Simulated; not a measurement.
# Rh4Ca2, a composed functional: a self-consistent calculation at fixed positions

Program: an electronic-structure code (development build), plane waves with its own PAW datasets. The cell is a known structure type with other elements put in, at an estimated volume. It was generated, and needn't be a real material.

## Input

Lengths are in Å, energies in eV and positions fractional. Keys for the starting density, mixing and convergence are left out.

```yaml
crystal:
  lattice:
    - [0.0, 3.750736, 3.750736]
    - [3.750736, 0.0, 3.750736]
    - [3.750736, 3.750736, 0.0]
  atoms:
    - { symbol: Rh, position: [0.625, 0.625, 0.625] }
    - { symbol: Rh, position: [0.125, 0.625, 0.625] }
    - { symbol: Rh, position: [0.625, 0.625, 0.125] }
    - { symbol: Rh, position: [0.625, 0.125, 0.625] }
    - { symbol: Ca, position: [0.0, 0.0, 0.0] }
    - { symbol: Ca, position: [0.25, 0.25, 0.25] }
kpoints:
  mp_grid: { grid: [4, 4, 4], shift: [0.0, 0.0, 0.0] }
magnetization:
  spin_polarized: false
scf:
  occupations: { method: tetrahedron }
  lower_state_search: "off"
hamiltonian:
  pseudopotentials: { kind: paw }
  xc: { exchange: b88, correlation: lda }
basis:
  ecutwfc: 420
```

## Result

- Free energy: -29569.8627 eV per cell, -4928.3105 eV per atom (its zero depends on the PAW datasets)
- Valence electrons: 88
- k-points at the start of the run: 8
- Spin: not polarised

Electrons near each atom are the smooth valence density's integral over a sphere (radii in Å: Rh 1.40, Ca 1.40). The spheres may overlap, only waves up to 11 Å⁻¹ are summed, and the values aren't ionic charges.

| Atom | Electrons |
|---|---|
| Rh 1 | 16.39 |
| Rh 2 | 16.39 |
| Rh 3 | 16.39 |
| Rh 4 | 16.39 |
| Ca 5 | 8.62 |
| Ca 6 | 8.62 |

Long-wave Fourier components of the smooth valence density, as its integral over the cell times exp(-iG·r), in electrons:

| h k l | d, Å | Re | Im |
|---|---|---|---|
| 0 1 0 | 4.331 | -11.8 | 11.8 |
| 1 0 0 | 4.331 | -11.8 | 11.8 |
| 0 0 1 | 4.331 | -11.8 | 11.8 |
| 1 1 1 | 4.331 | -11.8 | -11.8 |
| 1 -1 0 | 2.652 | 9.90 | 0.00 |
| 0 1 -1 | 2.652 | 9.90 | 0.00 |
| 1 0 -1 | 2.652 | 9.90 | 0.00 |
| 1 2 1 | 2.652 | 9.90 | 0.00 |
| 2 1 1 | 2.652 | 9.90 | 0.00 |
| 1 1 2 | 2.652 | 9.90 | 0.00 |
| 0 2 1 | 2.262 | 15.6 | 15.6 |
| 1 1 -1 | 2.262 | 15.6 | -15.6 |
| 1 2 0 | 2.262 | 15.6 | 15.6 |
| 1 -1 1 | 2.262 | 15.6 | -15.6 |

This state isn't known to be the ground state.
